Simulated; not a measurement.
# PbS4Cu3, PBE: a self-consistent calculation at fixed positions

Program: an electronic-structure code (development build), plane waves with its own PAW datasets. The cell is a known structure type with other elements put in, at an estimated volume. It was generated, and needn't be a real material.

## Input

Lengths are in Å, energies in eV and positions fractional. Keys for the starting density, mixing and convergence are left out.

```yaml
crystal:
  lattice:
    - [0.0, 5.496148, 0.0]
    - [5.496148, 0.0, 0.0]
    - [2.748074, 2.748074, -5.496148]
  atoms:
    - { symbol: Pb, position: [0.0, 0.0, 0.0] }
    - { symbol: S, position: [0.375, 0.375, 0.75] }
    - { symbol: S, position: [0.625, 0.125, 0.25] }
    - { symbol: S, position: [0.875, 0.875, 0.75] }
    - { symbol: S, position: [0.125, 0.625, 0.25] }
    - { symbol: Cu, position: [0.75, 0.25, 0.5] }
    - { symbol: Cu, position: [0.25, 0.75, 0.5] }
    - { symbol: Cu, position: [0.5, 0.5, 0.0] }
kpoints:
  mp_grid: { grid: [4, 4, 4], shift: [0.0, 0.0, 0.5] }
magnetization:
  spin_polarized: false
scf:
  occupations: { method: methfessel_paxton, width: 0.0173 }
  lower_state_search: "off"
hamiltonian:
  pseudopotentials: { kind: paw }
  xc: pbe
basis:
  ecutwfc: 420
```

## Result

- Free energy: -35391.0629 eV per cell, -4423.8829 eV per atom (its zero depends on the PAW datasets)
- Energy extrapolated to zero smearing: -35391.0628 eV per cell
- Valence electrons: 95
- k-points at the start of the run: 11
- Spin: not polarised

Electrons near each atom are the smooth valence density's integral over a sphere (radii in Å: Pb 1.40, S 1.32, Cu 1.40). The spheres may overlap, only waves up to 11 Å⁻¹ are summed, and the values aren't ionic charges.

| Atom | Electrons |
|---|---|
| Pb 1 | 12.37 |
| S 2 | 5.42 |
| S 3 | 5.42 |
| S 4 | 5.42 |
| S 5 | 5.42 |
| Cu 6 | 18.52 |
| Cu 7 | 18.52 |
| Cu 8 | 18.52 |

Long-wave Fourier components of the smooth valence density, as its integral over the cell times exp(-iG·r), in electrons:

| h k l | d, Å | Re | Im |
|---|---|---|---|
| 0 0 1 | 5.496 | -6.16 | 0.00 |
| 0 1 0 | 4.916 | -6.37 | 0.00 |
| 0 1 1 | 4.916 | -6.37 | 0.00 |
| 1 0 0 | 4.916 | -6.37 | 0.00 |
| 1 0 1 | 4.916 | -6.37 | 0.00 |
| 1 1 1 | 3.886 | -6.82 | 0.00 |
| 1 -1 0 | 3.886 | -6.82 | 0.00 |
| 1 1 0 | 3.173 | 52.5 | 11.5 |
| 1 1 2 | 3.173 | 52.5 | -11.5 |
| 1 -1 1 | 3.173 | 52.5 | 11.5 |
| 1 -1 -1 | 3.173 | 52.5 | -11.5 |
| 0 1 2 | 3.049 | -7.16 | 0.00 |
| 0 1 -1 | 3.049 | -7.16 | 0.00 |
| 1 0 2 | 3.049 | -7.16 | 0.00 |

This state isn't known to be the ground state.
